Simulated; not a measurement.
# NTlLi, r2SCAN: a self-consistent calculation at fixed positions

Program: an electronic-structure code (development build), plane waves with its own PAW datasets. The cell is a known structure type with other elements put in, then strained and with its atoms displaced. It was generated, and needn't be a real material.

## Input

Lengths are in Å, energies in eV and positions fractional. Keys for the starting density, mixing and convergence are left out.

```yaml
crystal:
  lattice:
    - [-0.033497, 2.64539, 2.731814]
    - [2.698471, 0.022313, 2.676004]
    - [2.755985, 2.647095, -0.035202]
  atoms:
    - { symbol: "N", position: [0.995165, 0.010543, 0.003278] }
    - { symbol: Tl, position: [0.745566, 0.792061, 0.745805] }
    - { symbol: Li, position: [0.301882, 0.219342, 0.197755] }
kpoints:
  mp_grid: { grid: [6, 6, 6], shift: [0.0, 0.0, 0.0] }
magnetization:
  spin_polarized: false
scf:
  occupations: { method: fermi_dirac }
  lower_state_search: "off"
hamiltonian:
  pseudopotentials: { kind: paw }
  xc: r2scan
basis:
  ecutwfc: 500
```

## Result

- Free energy: -12046.9857 eV per cell, -4015.6619 eV per atom (its zero depends on the PAW datasets)
- Energy extrapolated to zero smearing: -12046.9703 eV per cell
- Valence electrons: 21
- k-points at the start of the run: 112
- Spin: not polarised

Electrons near each atom are the smooth valence density's integral over a sphere (radii in Å: N 1.02, Tl 1.40, Li 1.40). The spheres may overlap, only waves up to 11 Å⁻¹ are summed, and the values aren't ionic charges.

| Atom | Electrons |
|---|---|
| N 1 | 4.74 |
| Tl 2 | 11.52 |
| Li 3 | 3.20 |

Long-wave Fourier components of the smooth valence density, as its integral over the cell times exp(-iG·r), in electrons:

| h k l | d, Å | Re | Im |
|---|---|---|---|
| 0 0 1 | 3.151 | 4.03 | 5.41 |
| 1 0 0 | 3.149 | 2.76 | 5.60 |
| 1 1 1 | 3.100 | 1.70 | -5.38 |
| 0 1 0 | 3.065 | 5.74 | 4.77 |
| 0 1 1 | 2.743 | -4.43 | 0.31 |
| 1 1 0 | 2.720 | -4.62 | 1.57 |
| 1 0 1 | 2.635 | -4.63 | -0.32 |
| 1 0 -1 | 1.964 | 6.82 | -0.79 |
| 1 1 2 | 1.909 | 6.52 | -0.06 |
| 2 1 1 | 1.900 | 6.63 | -0.87 |
| 1 2 1 | 1.900 | 6.20 | -1.27 |
| 1 -1 0 | 1.892 | 6.30 | 0.46 |
| 0 1 -1 | 1.885 | 6.47 | -1.26 |
| 0 1 2 | 1.665 | -0.20 | -1.79 |

This state isn't known to be the ground state.
